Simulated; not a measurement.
# Ta2O4V, HSE06: a self-consistent calculation at fixed positions

Program: an electronic-structure code (development build), plane waves with its own PAW datasets. The cell is a known structure type with other elements put in, at an estimated volume. It was generated, and needn't be a real material.

## Input

Lengths are in Å, energies in eV and positions fractional. Keys for the starting density, mixing and convergence are left out.

```yaml
crystal:
  lattice:
    - [0.0, 3.431835, 0.0]
    - [3.431835, 0.0, 0.0]
    - [1.715918, 1.715918, -5.477263]
  atoms:
    - { symbol: Ta, position: [0.356, 0.356, 0.288] }
    - { symbol: Ta, position: [0.644, 0.644, 0.712] }
    - { symbol: O, position: [0.5, 0.0, 0.0] }
    - { symbol: O, position: [0.0, 0.5, 0.0] }
    - { symbol: V, position: [0.0, 0.0, 0.0] }
    - { symbol: O, position: [0.166, 0.166, 0.668] }
    - { symbol: O, position: [0.834, 0.834, 0.332] }
kpoints:
  mp_grid: { grid: [4, 4, 2], shift: [0, 0, 0] }
magnetization:
  spin_polarized: false
scf:
  occupations: { method: cold, width: 0.108 }
hamiltonian:
  pseudopotentials: { kind: paw }
  xc: hse06
basis:
  ecutwfc: 420
```

## Result

The hybrid ran on the mesh above. Its free energy and density were then corrected to a 6×6×4 mesh, by adding the change that a PBE run showed between the two meshes.

- Free energy: -25039.6800 eV per cell, -3577.0971 eV per atom (its zero depends on the PAW datasets)
- Valence electrons: 63
- k-points at the start of the run: 14
- Spin: not polarised

Electrons near each atom are the smooth valence density's integral over a sphere (radii in Å: Ta 1.40, O 0.95, V 1.40). The spheres may overlap, only waves up to 11 Å⁻¹ are summed, and the values aren't ionic charges.

| Atom | Electrons |
|---|---|
| Ta 1 | 11.20 |
| Ta 2 | 11.20 |
| O 3 | 6.10 |
| O 4 | 6.10 |
| V 5 | 16.58 |
| O 6 | 5.84 |
| O 7 | 5.84 |

Long-wave Fourier components of the smooth valence density, as its integral over the cell times exp(-iG·r), in electrons:

| h k l | d, Å | Re | Im |
|---|---|---|---|
| 0 0 1 | 5.477 | 11.8 | 0.00 |
| 0 1 0 | 3.275 | 4.80 | 0.00 |
| 0 1 1 | 3.275 | 4.80 | 0.00 |
| 1 0 0 | 3.275 | 4.80 | 0.00 |
| 1 0 1 | 3.275 | 4.80 | 0.00 |
| 0 0 2 | 2.739 | 1.57 | 0.00 |
| 1 0 -1 | 2.501 | 8.84 | 0.00 |
| 0 1 2 | 2.501 | 8.85 | 0.00 |
| 0 1 -1 | 2.501 | 8.84 | 0.00 |
| 1 0 2 | 2.501 | 8.85 | 0.00 |
| 1 1 1 | 2.427 | 16.7 | 0.00 |
| 1 -1 0 | 2.427 | 16.7 | 0.00 |
| 1 1 0 | 2.219 | -5.80 | 0.00 |
| 1 1 2 | 2.219 | -5.80 | 0.00 |

This state isn't known to be the ground state.
